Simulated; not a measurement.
# Ti8Te8, PBE: a self-consistent calculation at fixed positions

Program: an electronic-structure code (development build), plane waves with its own PAW datasets. The cell is a slab in vacuum. It was generated, and needn't be a real material.

## Input

Lengths are in Å, energies in eV and positions fractional. Keys for the starting density, mixing and convergence are left out.

```yaml
crystal:
  lattice:
    - [3.891868, 0.0, 0.0]
    - [-0.066508, 6.4019, 0.0]
    - [0.0, 0.0, 26.257036]
  atoms:
    - { symbol: Ti, position: [0.242361, 0.00402, 0.065457] }
    - { symbol: Ti, position: [0.714026, 0.993337, 0.192981] }
    - { symbol: Ti, position: [0.192514, 0.983233, 0.318984] }
    - { symbol: Ti, position: [0.67167, 0.992986, 0.445205] }
    - { symbol: Ti, position: [0.237471, 0.498053, 0.061866] }
    - { symbol: Ti, position: [0.704517, 0.490271, 0.192123] }
    - { symbol: Ti, position: [0.175818, 0.490464, 0.318338] }
    - { symbol: Ti, position: [0.663783, 0.484236, 0.445201] }
    - { symbol: Te, position: [0.721658, 0.246737, 0.106053] }
    - { symbol: Te, position: [0.204612, 0.246313, 0.231189] }
    - { symbol: Te, position: [0.663645, 0.239192, 0.358916] }
    - { symbol: Te, position: [0.146049, 0.242242, 0.488657] }
    - { symbol: Te, position: [0.750398, 0.743331, 0.020143] }
    - { symbol: Te, position: [0.227945, 0.744844, 0.15016] }
    - { symbol: Te, position: [0.679591, 0.746718, 0.277121] }
    - { symbol: Te, position: [0.158938, 0.73435, 0.405026] }
kpoints:
  mp_grid: { grid: [5, 3, 1], shift: [0.5, 0.5, 0.0] }
magnetization:
  spin_polarized: false
scf:
  occupations: { method: fermi_dirac }
  lower_state_search: "off"
hamiltonian:
  pseudopotentials: { kind: paw }
  xc: pbe
basis:
  ecutwfc: 420
```

## Result

- Free energy: -75843.3968 eV per cell, -4740.2123 eV per atom (its zero depends on the PAW datasets)
- Energy extrapolated to zero smearing: -75843.0318 eV per cell
- Valence electrons: 224
- k-points at the start of the run: 8
- Spin: not polarised

Electrons near each atom are the smooth valence density's integral over a sphere (radii in Å: Ti 1.40, Te 1.40). The spheres may overlap, only waves up to 11 Å⁻¹ are summed, and the values aren't ionic charges.

| Atom | Electrons |
|---|---|
| Ti 1 | 10.85 |
| Ti 2 | 11.02 |
| Ti 3 | 11.01 |
| Ti 4 | 10.86 |
| Ti 5 | 10.85 |
| Ti 6 | 11.02 |
| Ti 7 | 10.99 |
| Ti 8 | 10.89 |
| Te 9 | 14.37 |
| Te 10 | 14.38 |
| Te 11 | 14.37 |
| Te 12 | 14.27 |
| Te 13 | 14.25 |
| Te 14 | 14.35 |
| Te 15 | 14.39 |
| Te 16 | 14.37 |

Long-wave Fourier components of the smooth valence density, as its integral over the cell times exp(-iG·r), in electrons:

| h k l | d, Å | Re | Im |
|---|---|---|---|
| 0 0 1 | 26.257 | -4.30 | -140 |
| 0 0 2 | 13.129 | 3.65 | 0.07 |
| 0 0 3 | 8.752 | -4.11 | -44.5 |
| 0 0 4 | 6.564 | 4.97 | 0.38 |
| 0 1 0 | 6.402 | -0.44 | -0.73 |
| 0 1 1 | 6.220 | -0.63 | 18.1 |
| 0 1 -1 | 6.220 | -1.11 | 18.1 |
| 0 1 2 | 5.754 | -3.07 | -0.78 |
| 0 1 -2 | 5.754 | 1.66 | -0.15 |
| 0 0 5 | 5.251 | -2.99 | -27.7 |
| 0 1 3 | 5.167 | -0.31 | 21.5 |
| 0 1 -3 | 5.167 | -1.99 | 20.3 |
| 0 1 4 | 4.583 | -2.94 | 0.07 |
| 0 1 -4 | 4.583 | 2.15 | 1.46 |

This state isn't known to be the ground state.
